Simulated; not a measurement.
# Th2Se6Mn2, PBE: a self-consistent calculation at fixed positions

Program: an electronic-structure code (development build), plane waves with its own PAW datasets. The cell is disordered. It was generated, and needn't be a real material.

## Input

Lengths are in Å, energies in eV and positions fractional. Keys for the starting density, mixing and convergence are left out.

```yaml
crystal:
  lattice:
    - [7.208752, 0.47754, -1.179749]
    - [-0.18664, 6.002969, 0.143234]
    - [-0.322846, 0.651286, 5.648889]
  atoms:
    - { symbol: Th, position: [0.27449, 0.120254, 0.756539] }
    - { symbol: Th, position: [0.7853, 0.166619, 0.635975] }
    - { symbol: Se, position: [0.492654, 0.53421, 0.653871] }
    - { symbol: Se, position: [0.314936, 0.304338, 0.239642] }
    - { symbol: Mn, position: [0.461406, 0.667291, 0.064975] }
    - { symbol: Mn, position: [0.847458, 0.639889, 0.878394] }
    - { symbol: Se, position: [0.138175, 0.639938, 0.641684] }
    - { symbol: Se, position: [0.117199, 0.82067, 0.191792] }
    - { symbol: Se, position: [0.463342, 0.911264, 0.400309] }
    - { symbol: Se, position: [0.669039, 0.297068, 0.084052] }
kpoints:
  mp_grid: { grid: [3, 3, 3], shift: [0.5, 0.5, 0.5] }
magnetization:
  spin_polarized: false
scf:
  occupations: { method: fermi_dirac }
  lower_state_search: "off"
hamiltonian:
  pseudopotentials: { kind: paw }
  xc: pbe
basis:
  ecutwfc: 420
```

## Result

- Free energy: -67078.1694 eV per cell, -6707.8169 eV per atom (its zero depends on the PAW datasets)
- Energy extrapolated to zero smearing: -67077.9172 eV per cell
- Valence electrons: 150
- k-points at the start of the run: 14
- Spin: not polarised

Electrons near each atom are the smooth valence density's integral over a sphere (radii in Å: Th 1.40, Se 1.40, Mn 1.40). The spheres may overlap, only waves up to 11 Å⁻¹ are summed, and the values aren't ionic charges.

| Atom | Electrons |
|---|---|
| Th 1 | 8.55 |
| Th 2 | 8.51 |
| Se 3 | 15.19 |
| Se 4 | 15.07 |
| Mn 5 | 14.27 |
| Mn 6 | 14.04 |
| Se 7 | 14.99 |
| Se 8 | 14.92 |
| Se 9 | 15.19 |
| Se 10 | 15.07 |

Long-wave Fourier components of the smooth valence density, as its integral over the cell times exp(-iG·r), in electrons:

| h k l | d, Å | Re | Im |
|---|---|---|---|
| 1 0 0 | 7.146 | -26.6 | -18.0 |
| 0 1 0 | 5.937 | -18.4 | 16.1 |
| 0 0 1 | 5.508 | 6.74 | -1.68 |
| 1 0 -1 | 4.901 | 18.1 | 2.44 |
| 1 1 0 | 4.712 | 19.0 | 6.13 |
| 1 -1 0 | 4.434 | -7.14 | -16.6 |
| 0 1 1 | 4.377 | -18.5 | -18.6 |
| 1 0 1 | 3.970 | -10.9 | 26.6 |
| 1 -1 -1 | 3.960 | 13.3 | -21.1 |
| 0 1 -1 | 3.767 | -2.76 | 17.0 |
| 1 1 -1 | 3.622 | 7.50 | -1.97 |
| 2 0 0 | 3.573 | 3.90 | 0.93 |
| 1 1 1 | 3.541 | 8.65 | -6.98 |
| 2 0 -1 | 3.343 | -5.90 | 3.53 |

This state isn't known to be the ground state.
